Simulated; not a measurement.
# Cl2NO3Al, PBE: a self-consistent calculation at fixed positions

Program: an electronic-structure code (development build), plane waves with its own PAW datasets. The cell is a known structure type with other elements put in, then strained and with its atoms displaced. It was generated, and needn't be a real material.

## Input

Lengths are in Å, energies in eV and positions fractional. Keys for the starting density, mixing and convergence are left out.

```yaml
crystal:
  lattice:
    - [0.025127, 3.697973, -0.136038]
    - [3.565626, 0.025127, 0.186587]
    - [1.479828, 2.091611, -6.261671]
  atoms:
    - { symbol: Cl, position: [0.650633, 0.624439, 0.700638] }
    - { symbol: "N", position: [0.163046, 0.160971, 0.657985] }
    - { symbol: O, position: [0.520144, 0.973834, 0.975822] }
    - { symbol: O, position: [0.996404, 0.531681, 0.986266] }
    - { symbol: Al, position: [0.004738, 0.010589, 0.996146] }
    - { symbol: O, position: [0.820588, 0.813577, 0.33513] }
    - { symbol: Cl, position: [0.347002, 0.366786, 0.290813] }
kpoints:
  mp_grid: { grid: [5, 5, 3], shift: [0.5, 0.0, 0.5] }
magnetization:
  spin_polarized: false
scf:
  occupations: { method: fermi_dirac, width: 0.0361 }
  lower_state_search: "off"
hamiltonian:
  pseudopotentials: { kind: paw }
  xc: pbe
basis:
  ecutwfc: 420
```

## Result

- Free energy: -4771.3845 eV per cell, -681.6264 eV per atom (its zero depends on the PAW datasets)
- Energy extrapolated to zero smearing: -4771.3728 eV per cell
- Valence electrons: 40
- k-points at the start of the run: 38
- Spin: not polarised

Electrons near each atom are the smooth valence density's integral over a sphere (radii in Å: Cl 1.28, N 1.02, O 0.95, Al 1.40). The spheres may overlap, only waves up to 11 Å⁻¹ are summed, and the values aren't ionic charges.

| Atom | Electrons |
|---|---|
| Cl 1 | 5.84 |
| N 2 | 4.24 |
| O 3 | 5.62 |
| O 4 | 5.70 |
| Al 5 | 3.99 |
| O 6 | 5.31 |
| Cl 7 | 5.83 |

Long-wave Fourier components of the smooth valence density, as its integral over the cell times exp(-iG·r), in electrons:

| h k l | d, Å | Re | Im |
|---|---|---|---|
| 0 0 1 | 6.249 | 4.55 | 0.23 |
| 1 0 1 | 3.613 | -0.06 | -0.45 |
| 0 1 0 | 3.513 | -1.04 | 2.88 |
| 1 0 0 | 3.470 | 0.08 | 1.85 |
| 0 1 1 | 3.327 | 0.79 | 1.21 |
| 0 0 2 | 3.124 | -0.08 | 2.78 |
| 1 0 2 | 2.870 | -1.11 | -0.18 |
| 0 1 -1 | 2.852 | -1.26 | 0.72 |
| 1 0 -1 | 2.666 | -1.13 | 0.44 |
| 1 1 1 | 2.584 | 3.88 | 1.01 |
| 0 1 2 | 2.575 | -1.74 | 1.56 |
| 1 -1 0 | 2.534 | 3.96 | -0.06 |
| 1 -1 1 | 2.458 | -11.4 | -1.57 |
| 1 1 0 | 2.408 | -11.7 | 0.96 |

This state isn't known to be the ground state.
